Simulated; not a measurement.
# PtZn, r2SCAN: a self-consistent calculation at fixed positions

Program: an electronic-structure code (development build), plane waves with its own PAW datasets. The cell is a known structure type with other elements put in, then strained and with its atoms displaced. It was generated, and needn't be a real material.

## Input

Lengths are in Å, energies in eV and positions fractional. Keys for the starting density, mixing and convergence are left out.

```yaml
crystal:
  lattice:
    - [2.987695, -0.002081, 0.000641]
    - [-0.002081, 2.982935, -0.001471]
    - [0.000641, -0.001471, 2.987626]
  atoms:
    - { symbol: Pt, position: [0.022132, 0.999296, 0.020578] }
    - { symbol: Zn, position: [0.484659, 0.480076, 0.469298] }
kpoints:
  mp_grid: { grid: [6, 6, 6], shift: [0.5, 0.5, 0.5] }
magnetization:
  spin_polarized: false
scf:
  occupations: { method: gaussian, width: 0.0295 }
  lower_state_search: "off"
hamiltonian:
  pseudopotentials: { kind: paw }
  xc: r2scan
basis:
  ecutwfc: 500
```

## Result

- Free energy: -15863.3594 eV per cell, -7931.6797 eV per atom (its zero depends on the PAW datasets)
- Energy extrapolated to zero smearing: -15863.3587 eV per cell
- Valence electrons: 30
- k-points at the start of the run: 108
- Spin: not polarised

Electrons near each atom are the smooth valence density's integral over a sphere (radii in Å: Pt 1.40, Zn 1.40). The spheres may overlap, only waves up to 11 Å⁻¹ are summed, and the values aren't ionic charges.

| Atom | Electrons |
|---|---|
| Pt 1 | 17.27 |
| Zn 2 | 11.90 |

Long-wave Fourier components of the smooth valence density, as its integral over the cell times exp(-iG·r), in electrons:

| h k l | d, Å | Re | Im |
|---|---|---|---|
| 1 0 0 | 2.988 | 2.35 | -2.34 |
| 0 0 1 | 2.988 | 2.49 | -3.05 |
| 0 1 0 | 2.983 | 2.48 | -1.02 |
| 1 0 1 | 2.113 | 13.1 | 0.05 |
| 1 -1 0 | 2.112 | 13.6 | -1.19 |
| 1 0 -1 | 2.112 | 13.6 | -0.71 |
| 0 1 -1 | 2.112 | 13.6 | 0.48 |
| 0 1 1 | 2.110 | 13.3 | 1.22 |
| 1 1 0 | 2.110 | 13.4 | 0.53 |
| 1 -1 1 | 1.726 | -0.97 | -2.20 |
| 1 -1 -1 | 1.724 | -0.73 | 1.17 |
| 1 1 -1 | 1.724 | -0.87 | -0.19 |
| 1 1 1 | 1.723 | -0.57 | -3.50 |
| 2 0 0 | 1.494 | 7.92 | 0.03 |

This state isn't known to be the ground state.
